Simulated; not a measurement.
# La2O5TeCu2Sr, r2SCAN: a self-consistent calculation at fixed positions

Program: an electronic-structure code (development build), plane waves with its own PAW datasets. The cell is a stack of two films. It was generated, and needn't be a real material.

## Input

Lengths are in Å, energies in eV and positions fractional. Keys for the starting density, mixing and convergence are left out.

```yaml
crystal:
  lattice:
    - [4.064524, -0.016642, -0.054755]
    - [1.999688, 8.10858, 0.033629]
    - [-0.09629, 0.054811, 7.096069]
  atoms:
    - { symbol: La, position: [0.439725, 0.018022, 0.269418] }
    - { symbol: La, position: [0.778994, 0.379678, 0.228785] }
    - { symbol: O, position: [0.327571, 0.285413, 0.370356] }
    - { symbol: O, position: [0.907969, 0.122917, 0.123782] }
    - { symbol: Te, position: [0.103264, 0.707815, 0.249926] }
    - { symbol: O, position: [0.835081, 0.790169, 0.868982] }
    - { symbol: Cu, position: [0.572685, 0.299189, 0.629062], spin: 1.0 }
    - { symbol: Cu, position: [0.941542, 0.552927, 0.753027], spin: 1.0 }
    - { symbol: O, position: [0.447367, 0.544733, 0.741286] }
    - { symbol: O, position: [0.084157, 0.304602, 0.624807] }
    - { symbol: Sr, position: [0.250102, 0.929543, 0.685211] }
kpoints:
  mp_grid: { grid: [5, 3, 3], shift: [0.0, 0.0, 0.0] }
magnetization:
  spin_polarized: true
scf:
  occupations: { method: cold, width: 0.1986 }
hamiltonian:
  pseudopotentials: { kind: paw }
  xc: r2scan
basis:
  ecutwfc: 500
```

## Result

- Free energy: -39187.5218 eV per cell, -3562.5020 eV per atom (its zero depends on the PAW datasets)
- Energy extrapolated to zero smearing: -39187.5327 eV per cell
- Valence electrons: 116
- k-points at the start of the run: 23
- Spin: collinear
- Total spin moment of the cell: about 1.4 μB

Electrons near each atom are the smooth valence density's integral over a sphere (radii in Å: La 1.40, O 0.95, Te 1.40, Cu 1.40, Sr 1.40). The spheres may overlap, only waves up to 11 Å⁻¹ are summed, and the values aren't ionic charges. The spin moments are the program's own, from other spheres that don't overlap.

| Atom | Electrons | Spin moment, μB |
|---|---|---|
| La 1 | 8.28 | 0.00 |
| La 2 | 8.26 | 0.00 |
| O 3 | 5.71 | 0.03 |
| O 4 | 5.68 | 0.01 |
| Te 5 | 14.16 | 0.16 |
| O 6 | 5.47 | 0.31 |
| Cu 7 | 18.58 | 0.14 |
| Cu 8 | 18.36 | 0.33 |
| O 9 | 5.53 | 0.22 |
| O 10 | 5.55 | 0.04 |
| Sr 11 | 7.97 | 0.00 |

Long-wave Fourier components of the smooth valence density, as its integral over the cell times exp(-iG·r), in electrons:

| h k l | d, Å | Re | Im |
|---|---|---|---|
| 0 1 0 | 8.116 | -19.6 | -8.71 |
| 0 0 1 | 7.093 | -15.4 | 12.5 |
| 0 1 1 | 5.381 | 7.14 | -2.19 |
| 0 1 -1 | 5.302 | 3.73 | 38.0 |
| 0 2 0 | 4.058 | -9.68 | 2.79 |
| 1 0 0 | 3.949 | 9.57 | 1.94 |
| 1 1 0 | 3.934 | -1.49 | 12.9 |
| 0 0 2 | 3.547 | -46.6 | -19.3 |
| 0 2 1 | 3.546 | 4.01 | -1.00 |
| 0 2 -1 | 3.500 | 15.3 | -24.2 |
| 1 0 -1 | 3.495 | 24.0 | 9.64 |
| 1 1 -1 | 3.474 | -3.90 | 3.85 |
| 1 1 1 | 3.408 | 0.88 | -12.7 |
| 1 0 1 | 3.407 | 3.93 | 6.52 |

This state isn't known to be the ground state.
